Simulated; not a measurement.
# AgNMn3, a composed functional: a self-consistent calculation at fixed positions

Program: an electronic-structure code (development build), plane waves with its own PAW datasets. The cell is strained, with displaced atoms. It was generated, and needn't be a real material.

## Input

Lengths are in Å, energies in eV and positions fractional. Keys for the starting density, mixing and convergence are left out.

```yaml
crystal:
  lattice:
    - [4.13243, 0.070164, 0.039953]
    - [0.070164, 4.19636, -0.022903]
    - [0.039953, -0.022903, 4.098368]
  atoms:
    - { symbol: Ag, position: [0.942278, 0.015786, 0.992623] }
    - { symbol: "N", position: [0.512235, 0.50619, 0.481013] }
    - { symbol: Mn, position: [0.991052, 0.460589, 0.528479], spin: 4.5 }
    - { symbol: Mn, position: [0.492685, 0.961422, 0.466814], spin: 4.5 }
    - { symbol: Mn, position: [0.533504, 0.486614, 0.994022], spin: 4.5 }
kpoints:
  mp_grid: { grid: [3, 3, 3], shift: [0, 0, 0] }
magnetization:
  spin_polarized: true
scf:
  occupations: { method: fermi_dirac }
hamiltonian:
  pseudopotentials: { kind: paw }
  xc:
    exchange: pbe
    correlation: pbe
    exx: { coeff: 0.204, omega: 0.238 }
basis:
  ecutwfc: 420
```

## Result

The hybrid ran on the mesh above. Its free energy and density were then corrected to a 4×4×5 mesh, by adding the change that a PBE run showed between the two meshes.

- Free energy: -19671.8952 eV per cell, -3934.3790 eV per atom (its zero depends on the PAW datasets)
- Valence electrons: 69
- k-points at the start of the run: 14
- Spin: collinear
- Total spin moment of the cell: about 4.2 μB

Electrons near each atom are the smooth valence density's integral over a sphere (radii in Å: Ag 1.40, N 1.02, Mn 1.40). The spheres may overlap, only waves up to 11 Å⁻¹ are summed, and the values aren't ionic charges. The spin moments are the program's own, from other spheres that don't overlap.

| Atom | Electrons | Spin moment, μB |
|---|---|---|
| Ag 1 | 18.26 | 0.02 |
| N 2 | 5.04 | -0.05 |
| Mn 3 | 14.35 | 3.63 |
| Mn 4 | 14.40 | 3.52 |
| Mn 5 | 14.47 | -3.52 |

Long-wave Fourier components of the smooth valence density, as its integral over the cell times exp(-iG·r), in electrons:

| h k l | d, Å | Re | Im |
|---|---|---|---|
| 0 1 0 | 4.194 | -0.98 | -2.43 |
| 1 0 0 | 4.130 | -1.69 | 8.39 |
| 0 0 1 | 4.098 | -0.47 | 0.32 |
| 1 1 0 | 2.994 | 6.05 | -4.49 |
| 0 1 -1 | 2.948 | 4.51 | 1.03 |
| 1 0 1 | 2.938 | 4.43 | 10.7 |
| 0 1 1 | 2.914 | 6.58 | -5.39 |
| 1 -1 0 | 2.894 | 4.15 | 6.36 |
| 1 0 -1 | 2.881 | 5.25 | 1.65 |
| 1 1 1 | 2.424 | 32.7 | 7.76 |
| 1 1 -1 | 2.410 | 32.9 | 6.28 |
| 1 -1 1 | 2.389 | 31.8 | -0.54 |
| 1 -1 -1 | 2.340 | 31.4 | -1.85 |
| 0 2 0 | 2.097 | 32.7 | 6.83 |

This state isn't known to be the ground state.
